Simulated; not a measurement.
# Nb4P3, a composed functional: a self-consistent calculation at fixed positions

Program: an electronic-structure code (development build), plane waves with its own PAW datasets. The system is an isolated atom, molecule or cluster in a periodic box.

## Input

Lengths are in Å, energies in eV and positions fractional. Keys for the starting density, mixing and convergence are left out.

```yaml
crystal:
  lattice:
    - [14.96056, 0.0, 0.0]
    - [0.0, 15.550616, 0.0]
    - [0.0, 0.0, 15.259277]
  atoms:
    - { symbol: Nb, position: [0.393771368, 0.498347962, 0.613937128] }
    - { symbol: Nb, position: [0.553265093, 0.590655344, 0.596905329] }
    - { symbol: Nb, position: [0.446613796, 0.378830039, 0.446978677] }
    - { symbol: P, position: [0.540488925, 0.435643417, 0.569694778] }
    - { symbol: P, position: [0.46548992, 0.533609977, 0.474225199] }
    - { symbol: Nb, position: [0.606228632, 0.471014103, 0.426784105] }
    - { symbol: P, position: [0.397515807, 0.621169961, 0.386062872] }
kpoints:
  mp_grid: { grid: [1, 1, 1], shift: [0.0, 0.0, 0.0] }
magnetization:
  spin_polarized: false
scf:
  occupations: { method: fermi_dirac, width: 0.0348 }
  lower_state_search: "off"
hamiltonian:
  pseudopotentials: { kind: paw }
  xc: { exchange: r2scan, correlation: pbe }
total_charge: 1
basis:
  ecutwfc: 500
```

## Result

- Free energy: -20508.1840 eV per cell, -2929.7406 eV per atom (its zero depends on the PAW datasets)
- Energy extrapolated to zero smearing: -20508.1334 eV per cell
- Valence electrons: 66
- k-points at the start of the run: 1
- Spin: not polarised

Electrons near each atom are the smooth valence density's integral over a sphere (radii in Å: Nb 1.40, P 1.39). The spheres may overlap, only waves up to 11 Å⁻¹ are summed, and the values aren't ionic charges.

| Atom | Electrons |
|---|---|
| Nb 1 | 11.25 |
| Nb 2 | 11.27 |
| Nb 3 | 11.24 |
| P 4 | 4.90 |
| P 5 | 5.31 |
| Nb 6 | 11.29 |
| P 7 | 4.18 |

Long-wave Fourier components of the smooth valence density, as its integral over the cell times exp(-iG·r), in electrons:

| h k l | d, Å | Re | Im |
|---|---|---|---|
| 0 1 0 | 15.551 | -56.8 | -1.75 |
| 0 0 1 | 15.259 | -55.3 | 3.71 |
| 1 0 0 | 14.961 | -56.3 | -2.78 |
| 0 1 1 | 10.892 | 43.5 | -1.64 |
| 0 1 -1 | 10.892 | 51.4 | 7.26 |
| 1 1 0 | 10.781 | 47.5 | 3.42 |
| 1 -1 0 | 10.781 | 48.9 | -0.12 |
| 1 0 1 | 10.683 | 49.2 | -2.03 |
| 1 0 -1 | 10.683 | 45.3 | 5.05 |
| 1 1 1 | 8.805 | -38.7 | -1.15 |
| 1 1 -1 | 8.805 | -40.4 | -5.32 |
| 1 -1 1 | 8.805 | -48.2 | 8.14 |
| 1 -1 -1 | 8.805 | -34.5 | -3.98 |
| 0 2 0 | 7.775 | 35.0 | 2.45 |

This state isn't known to be the ground state.
